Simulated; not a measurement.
# As4Ti4, PBE: a self-consistent calculation at fixed positions

Program: an electronic-structure code (development build), plane waves with its own PAW datasets. The cell matches entry 1528330 of the Crystallography Open Database, at 0.999 times its volume per atom.

## Input

Lengths are in Å, energies in eV and positions fractional. Keys for the starting density, mixing and convergence are left out.

```yaml
crystal:
  lattice:
    - [1.824369, 3.159896, 0.0]
    - [-1.824369, 3.159896, 0.0]
    - [0.0, 0.0, 12.295744]
  atoms:
    - { symbol: As, position: [0.0, 0.0, 0.0] }
    - { symbol: As, position: [0.0, 0.0, 0.5] }
    - { symbol: As, position: [0.3333, 0.3334, 0.75] }
    - { symbol: As, position: [0.6666, 0.6667, 0.25] }
    - { symbol: Ti, position: [0.3333, 0.3334, 0.125] }
    - { symbol: Ti, position: [0.6666, 0.6667, 0.625] }
    - { symbol: Ti, position: [0.3333, 0.3334, 0.375] }
    - { symbol: Ti, position: [0.6667, 0.6667, 0.875] }
kpoints:
  mp_grid: { grid: [6, 6, 2], shift: [0.0, 0.0, 0.0] }
magnetization:
  spin_polarized: false
scf:
  occupations: { method: fermi_dirac }
  lower_state_search: "off"
hamiltonian:
  pseudopotentials: { kind: paw }
  xc: pbe
basis:
  ecutwfc: 420
```

## Result

- Free energy: -29430.5239 eV per cell, -3678.8155 eV per atom (its zero depends on the PAW datasets)
- Energy extrapolated to zero smearing: -29430.4370 eV per cell
- Valence electrons: 108
- k-points at the start of the run: 40
- Spin: not polarised

Electrons near each atom are the smooth valence density's integral over a sphere (radii in Å: As 1.40, Ti 1.40). The spheres may overlap, only waves up to 11 Å⁻¹ are summed, and the values aren't ionic charges.

| Atom | Electrons |
|---|---|
| As 1 | 14.37 |
| As 2 | 14.38 |
| As 3 | 14.36 |
| As 4 | 14.36 |
| Ti 5 | 10.94 |
| Ti 6 | 10.94 |
| Ti 7 | 10.94 |
| Ti 8 | 10.94 |

Long-wave Fourier components of the smooth valence density, as its integral over the cell times exp(-iG·r), in electrons:

| h k l | d, Å | Re | Im |
|---|---|---|---|
| 0 0 2 | 6.148 | -0.05 | 0.00 |
| 0 1 0 | 3.160 | -4.72 | 0.01 |
| 1 0 0 | 3.160 | -4.72 | -0.01 |
| 1 1 0 | 3.160 | -4.71 | 0.00 |
| 0 0 4 | 3.074 | 11.5 | 0.00 |
| 0 1 1 | 3.061 | -0.43 | 0.00 |
| 0 1 -1 | 3.061 | 0.43 | 0.00 |
| 1 0 1 | 3.061 | -0.43 | 0.00 |
| 1 0 -1 | 3.061 | 0.44 | 0.00 |
| 1 1 1 | 3.060 | 0.43 | 0.00 |
| 1 1 -1 | 3.060 | -0.43 | 0.00 |
| 0 1 2 | 2.810 | 28.9 | 0.00 |
| 0 1 -2 | 2.810 | 28.9 | 0.00 |
| 1 0 2 | 2.810 | 28.9 | 0.01 |

This state isn't known to be the ground state.
